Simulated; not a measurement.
# Se8Nd4Rh4, RPBE: a self-consistent calculation at fixed positions

Program: an electronic-structure code (development build), plane waves with its own PAW datasets. The cell is a known structure type with other elements put in, at an estimated volume. It was generated, and needn't be a real material.

## Input

Lengths are in Å, energies in eV and positions fractional. Keys for the starting density, mixing and convergence are left out.

```yaml
crystal:
  lattice:
    - [6.65596961, 0.0, 0.0]
    - [0.0, 7.37671648, 0.0]
    - [-0.90469492, 0.0, 6.99920972]
  atoms:
    - { symbol: Se, position: [0.4027, 0.6106, 0.71959] }
    - { symbol: Se, position: [0.5973, 0.1106, 0.78041] }
    - { symbol: Se, position: [0.5973, 0.3894, 0.28041] }
    - { symbol: Se, position: [0.4027, 0.8894, 0.21959] }
    - { symbol: Nd, position: [0.807, 0.04801, 0.19902] }
    - { symbol: Nd, position: [0.193, 0.54801, 0.30098] }
    - { symbol: Nd, position: [0.193, 0.95199, 0.80098] }
    - { symbol: Nd, position: [0.807, 0.45199, 0.69902] }
    - { symbol: Rh, position: [0.4252, 0.1614, 0.4489] }
    - { symbol: Rh, position: [0.5748, 0.6614, 0.0511] }
    - { symbol: Rh, position: [0.5748, 0.8386, 0.5511] }
    - { symbol: Rh, position: [0.4252, 0.3386, 0.9489] }
    - { symbol: Se, position: [0.08004, 0.22589, 0.49993] }
    - { symbol: Se, position: [0.91996, 0.72589, 7.0e-05] }
    - { symbol: Se, position: [0.91996, 0.77411, 0.50007] }
    - { symbol: Se, position: [0.08004, 0.27411, 0.99993] }
kpoints:
  mp_grid: { grid: [3, 3, 3], shift: [0.5, 0.0, 0.5] }
magnetization:
  spin_polarized: false
scf:
  occupations: { method: fermi_dirac }
  lower_state_search: "off"
hamiltonian:
  pseudopotentials: { kind: paw }
  xc: rpbe
basis:
  ecutwfc: 420
```

## Result

- Free energy: -98817.8908 eV per cell, -6176.1182 eV per atom (its zero depends on the PAW datasets)
- Energy extrapolated to zero smearing: -98816.7344 eV per cell
- Valence electrons: 252
- k-points at the start of the run: 10
- Spin: not polarised

Electrons near each atom are the smooth valence density's integral over a sphere (radii in Å: Se 1.40, Nd 1.40, Rh 1.40). The spheres may overlap, only waves up to 11 Å⁻¹ are summed, and the values aren't ionic charges.

| Atom | Electrons |
|---|---|
| Se 1 | 15.24 |
| Se 2 | 15.24 |
| Se 3 | 15.24 |
| Se 4 | 15.24 |
| Nd 5 | 11.53 |
| Nd 6 | 11.53 |
| Nd 7 | 11.53 |
| Nd 8 | 11.53 |
| Rh 9 | 16.38 |
| Rh 10 | 16.38 |
| Rh 11 | 16.38 |
| Rh 12 | 16.38 |
| Se 13 | 15.23 |
| Se 14 | 15.23 |
| Se 15 | 15.23 |
| Se 16 | 15.23 |

Long-wave Fourier components of the smooth valence density, as its integral over the cell times exp(-iG·r), in electrons:

| h k l | d, Å | Re | Im |
|---|---|---|---|
| 1 0 0 | 6.601 | -35.0 | 0.00 |
| 0 1 1 | 5.077 | -16.6 | 0.00 |
| 0 1 -1 | 5.077 | -16.6 | 0.00 |
| 1 1 0 | 4.919 | -16.6 | 0.00 |
| 1 -1 0 | 4.919 | 16.6 | 0.00 |
| 1 1 -1 | 4.219 | 9.88 | 0.00 |
| 1 -1 -1 | 4.219 | 9.88 | 0.00 |
| 1 1 1 | 3.855 | 17.2 | 0.00 |
| 1 -1 1 | 3.855 | 17.2 | 0.00 |
| 0 2 0 | 3.688 | -33.1 | 0.00 |
| 0 0 2 | 3.500 | 17.2 | 0.00 |
| 2 0 0 | 3.300 | 45.6 | 0.00 |
| 1 0 -2 | 3.270 | 15.5 | 0.00 |
| 0 2 1 | 3.263 | 15.7 | 0.00 |

This state isn't known to be the ground state.
